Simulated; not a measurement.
# I2O4Sr2Bi2, r2SCAN with spin-orbit coupling: a self-consistent calculation at fixed positions

Program: an electronic-structure code (development build), plane waves with its own PAW datasets. The cell is strained, with displaced atoms. It was generated, and needn't be a real material.

## Input

Lengths are in Å, energies in eV and positions fractional. Keys for the starting density, mixing and convergence are left out.

```yaml
crystal:
  lattice:
    - [5.733153, 0.132599, 0.036343]
    - [2.71377, -6.718003, -0.143735]
    - [-0.035501, -0.137242, -5.925564]
  atoms:
    - { symbol: I, position: [0.720632, 0.513511, 0.738865] }
    - { symbol: I, position: [0.250165, 0.487862, 0.262147] }
    - { symbol: O, position: [0.232664, 0.992089, 0.995559] }
    - { symbol: O, position: [0.770085, 0.995805, 0.497308] }
    - { symbol: O, position: [0.74758, 0.002285, 0.961397] }
    - { symbol: O, position: [0.24281, 0.011359, 0.50668] }
    - { symbol: Sr, position: [0.3907, 0.199552, 0.734359] }
    - { symbol: Sr, position: [0.584589, 0.818512, 0.257224] }
    - { symbol: Bi, position: [0.106465, 0.860523, 0.761746] }
    - { symbol: Bi, position: [0.897206, 0.146528, 0.2612] }
kpoints:
  mp_grid: { grid: [4, 3, 3], shift: [0.0, 0.0, 0.5] }
magnetization:
  noncollinear: true
  spin_orbit: true
scf:
  occupations: { method: fermi_dirac }
hamiltonian:
  pseudopotentials: { kind: paw_fr }
  xc: r2scan
basis:
  ecutwfc: 500
```

## Result

- Free energy: -49170.4045 eV per cell, -4917.0405 eV per atom (its zero depends on the PAW datasets)
- Energy extrapolated to zero smearing: -49170.4045 eV per cell
- Valence electrons: 108
- k-points at the start of the run: 19
- Spin: spinor wavefunctions, with every site's spin moment under 0.01 μB

Electrons near each atom are the smooth valence density's integral over a sphere (radii in Å: I 1.40, O 0.95, Sr 1.40, Bi 1.40). The spheres may overlap, only waves up to 11 Å⁻¹ are summed, and the values aren't ionic charges.

| Atom | Electrons |
|---|---|
| I 1 | 15.16 |
| I 2 | 15.16 |
| O 3 | 5.75 |
| O 4 | 5.72 |
| O 5 | 5.63 |
| O 6 | 5.72 |
| Sr 7 | 8.12 |
| Sr 8 | 8.07 |
| Bi 9 | 12.96 |
| Bi 10 | 12.76 |

Long-wave Fourier components of the smooth valence density, as its integral over the cell times exp(-iG·r), in electrons:

| h k l | d, Å | Re | Im |
|---|---|---|---|
| 0 1 0 | 6.774 | 14.7 | -0.60 |
| 0 0 1 | 5.920 | -3.34 | 1.73 |
| 1 0 0 | 5.364 | 5.30 | -1.39 |
| 1 1 0 | 5.193 | 11.9 | -0.87 |
| 0 1 1 | 4.564 | -5.04 | 3.22 |
| 0 1 -1 | 4.358 | 8.04 | 0.69 |
| 1 0 -1 | 4.033 | 6.85 | 1.31 |
| 1 0 1 | 3.920 | -5.83 | -2.40 |
| 1 1 1 | 3.920 | 13.4 | 2.24 |
| 1 1 -1 | 3.888 | -11.0 | -2.15 |
| 1 -1 0 | 3.627 | 8.19 | 0.72 |
| 1 2 0 | 3.471 | 12.0 | -0.23 |
| 0 2 0 | 3.387 | 29.6 | 0.79 |
| 1 -1 -1 | 3.155 | -47.7 | -4.51 |

This state isn't known to be the ground state.
